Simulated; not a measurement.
# F11NaMg2Ag, r2SCAN: a self-consistent calculation at fixed positions

Program: an electronic-structure code (development build), plane waves with its own PAW datasets. The cell is a known structure type with other elements put in, at an estimated volume. It was generated, and needn't be a real material.

## Input

Lengths are in Å, energies in eV and positions fractional. Keys for the starting density, mixing and convergence are left out.

```yaml
crystal:
  lattice:
    - [7.821742, 0.0, 0.0]
    - [-0.658192, 5.671239, 0.0]
    - [-2.14851, -1.887064, 5.093738]
  atoms:
    - { symbol: F, position: [0.3462, 0.7313, 0.6012] }
    - { symbol: F, position: [0.6538, 0.2687, 0.3988] }
    - { symbol: F, position: [0.0108, 0.3366, 0.3448] }
    - { symbol: F, position: [0.9892, 0.6634, 0.6552] }
    - { symbol: Na, position: [0.0, 0.0, 0.0] }
    - { symbol: F, position: [0.5, 0.5, 0.0] }
    - { symbol: F, position: [0.3136, 0.222, 0.519] }
    - { symbol: F, position: [0.6864, 0.778, 0.481] }
    - { symbol: Mg, position: [0.2311, 0.5042, 0.7359] }
    - { symbol: Mg, position: [0.7689, 0.4958, 0.2641] }
    - { symbol: F, position: [0.1106, 0.2627, 0.8416] }
    - { symbol: F, position: [0.8894, 0.7373, 0.1584] }
    - { symbol: F, position: [0.7144, 0.204, 0.9431] }
    - { symbol: F, position: [0.2856, 0.796, 0.0569] }
    - { symbol: Ag, position: [0.5, 0.0, 0.5] }
kpoints:
  mp_grid: { grid: [3, 4, 4], shift: [0.5, 0.5, 0.5] }
magnetization:
  spin_polarized: false
scf:
  occupations: { method: fermi_dirac }
  lower_state_search: "off"
hamiltonian:
  pseudopotentials: { kind: paw }
  xc: r2scan
basis:
  ecutwfc: 500
```

## Result

- Free energy: -21850.1902 eV per cell, -1456.6793 eV per atom (its zero depends on the PAW datasets)
- Energy extrapolated to zero smearing: -21849.8931 eV per cell
- Valence electrons: 125
- k-points at the start of the run: 24
- Spin: not polarised

Electrons near each atom are the smooth valence density's integral over a sphere (radii in Å: F 0.96, Na 1.40, Mg 1.40, Ag 1.40). The spheres may overlap, only waves up to 11 Å⁻¹ are summed, and the values aren't ionic charges.

| Atom | Electrons |
|---|---|
| F 1 | 6.63 |
| F 2 | 6.63 |
| F 3 | 6.59 |
| F 4 | 6.59 |
| Na 5 | 8.32 |
| F 6 | 6.59 |
| F 7 | 6.62 |
| F 8 | 6.62 |
| Mg 9 | 9.61 |
| Mg 10 | 9.61 |
| F 11 | 6.59 |
| F 12 | 6.59 |
| F 13 | 6.59 |
| F 14 | 6.59 |
| Ag 15 | 17.69 |

Long-wave Fourier components of the smooth valence density, as its integral over the cell times exp(-iG·r), in electrons:

| h k l | d, Å | Re | Im |
|---|---|---|---|
| 1 0 0 | 7.054 | -5.52 | 0.00 |
| 1 0 -1 | 5.322 | -2.77 | 0.00 |
| 0 1 0 | 5.318 | -2.91 | 0.00 |
| 0 0 1 | 5.094 | -14.3 | 0.00 |
| 1 -1 0 | 4.853 | -14.0 | 0.00 |
| 0 1 -1 | 4.552 | -6.57 | 0.00 |
| 1 1 -1 | 4.152 | 56.2 | 0.00 |
| 1 1 0 | 3.822 | -8.20 | 0.00 |
| 2 0 -1 | 3.720 | -9.72 | 0.00 |
| 1 -1 1 | 3.565 | 1.53 | 0.00 |
| 2 0 0 | 3.527 | 2.86 | 0.00 |
| 1 0 1 | 3.493 | 43.7 | 0.00 |
| 1 -1 -1 | 3.464 | 37.8 | 0.00 |
| 2 -1 0 | 3.338 | 38.6 | 0.00 |

This state isn't known to be the ground state.
